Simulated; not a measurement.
# F6Cs2MnNa, a composed functional: a self-consistent calculation at fixed positions

Program: an electronic-structure code (development build), plane waves with its own PAW datasets. The cell is a known structure type with other elements put in, at an estimated volume. It was generated, and needn't be a real material.

## Input

Lengths are in Å, energies in eV and positions fractional. Keys for the starting density, mixing and convergence are left out.

```yaml
crystal:
  lattice:
    - [0.0, 5.989229, 0.0]
    - [5.989229, 0.0, 0.0]
    - [2.994614, 2.994614, -4.390243]
  atoms:
    - { symbol: F, position: [0.218, 0.218, 0.564] }
    - { symbol: F, position: [0.782, 0.782, 0.436] }
    - { symbol: F, position: [0.21, 0.21, 0.0] }
    - { symbol: F, position: [0.21, 0.79, 0.0] }
    - { symbol: F, position: [0.79, 0.79, 0.0] }
    - { symbol: F, position: [0.79, 0.21, 0.0] }
    - { symbol: Cs, position: [0.25, 0.75, 0.5] }
    - { symbol: Cs, position: [0.75, 0.25, 0.5] }
    - { symbol: Mn, position: [0.0, 0.0, 0.0] }
    - { symbol: Na, position: [0.5, 0.5, 0.0] }
kpoints:
  mp_grid: { grid: [2, 2, 3], shift: [0, 0, 0] }
magnetization:
  spin_polarized: false
scf:
  occupations: { method: fermi_dirac }
hamiltonian:
  pseudopotentials: { kind: paw }
  xc:
    exchange: pbe
    correlation: pbe
    exx: { coeff: 0.305, omega: 0.221 }
basis:
  ecutwfc: 420
```

## Result

The hybrid ran on the mesh above. Its free energy and density were then corrected to a 4×4×4 mesh, by adding the change that a PBE run showed between the two meshes.

- Free energy: -21594.6771 eV per cell, -2159.4677 eV per atom (its zero depends on the PAW datasets)
- Valence electrons: 84
- k-points at the start of the run: 6
- Spin: not polarised

Electrons near each atom are the smooth valence density's integral over a sphere (radii in Å: F 0.96, Cs 1.40, Mn 1.40, Na 1.40). The spheres may overlap, only waves up to 11 Å⁻¹ are summed, and the values aren't ionic charges.

| Atom | Electrons |
|---|---|
| F 1 | 6.78 |
| F 2 | 6.78 |
| F 3 | 6.82 |
| F 4 | 6.82 |
| F 5 | 6.82 |
| F 6 | 6.82 |
| Cs 7 | 6.73 |
| Cs 8 | 6.73 |
| Mn 9 | 16.66 |
| Na 10 | 8.21 |

Long-wave Fourier components of the smooth valence density, as its integral over the cell times exp(-iG·r), in electrons:

| h k l | d, Å | Re | Im |
|---|---|---|---|
| 0 1 0 | 4.948 | 14.0 | 0.00 |
| 0 1 1 | 4.948 | 14.0 | 0.00 |
| 1 0 0 | 4.948 | 14.0 | 0.00 |
| 1 0 1 | 4.948 | 14.0 | 0.00 |
| 0 0 1 | 4.390 | 22.7 | 0.00 |
| 1 -1 0 | 4.235 | 23.6 | 0.00 |
| 1 1 1 | 4.235 | 23.6 | 0.00 |
| 1 1 0 | 3.048 | 14.2 | 0.00 |
| 1 1 2 | 3.048 | 14.2 | 0.00 |
| 1 -1 1 | 3.048 | 14.2 | 0.00 |
| 1 -1 -1 | 3.048 | 14.2 | 0.00 |
| 0 2 1 | 2.995 | 14.5 | 0.00 |
| 2 0 1 | 2.995 | 14.5 | 0.00 |
| 0 1 2 | 2.630 | 2.25 | 0.00 |

This state isn't known to be the ground state.
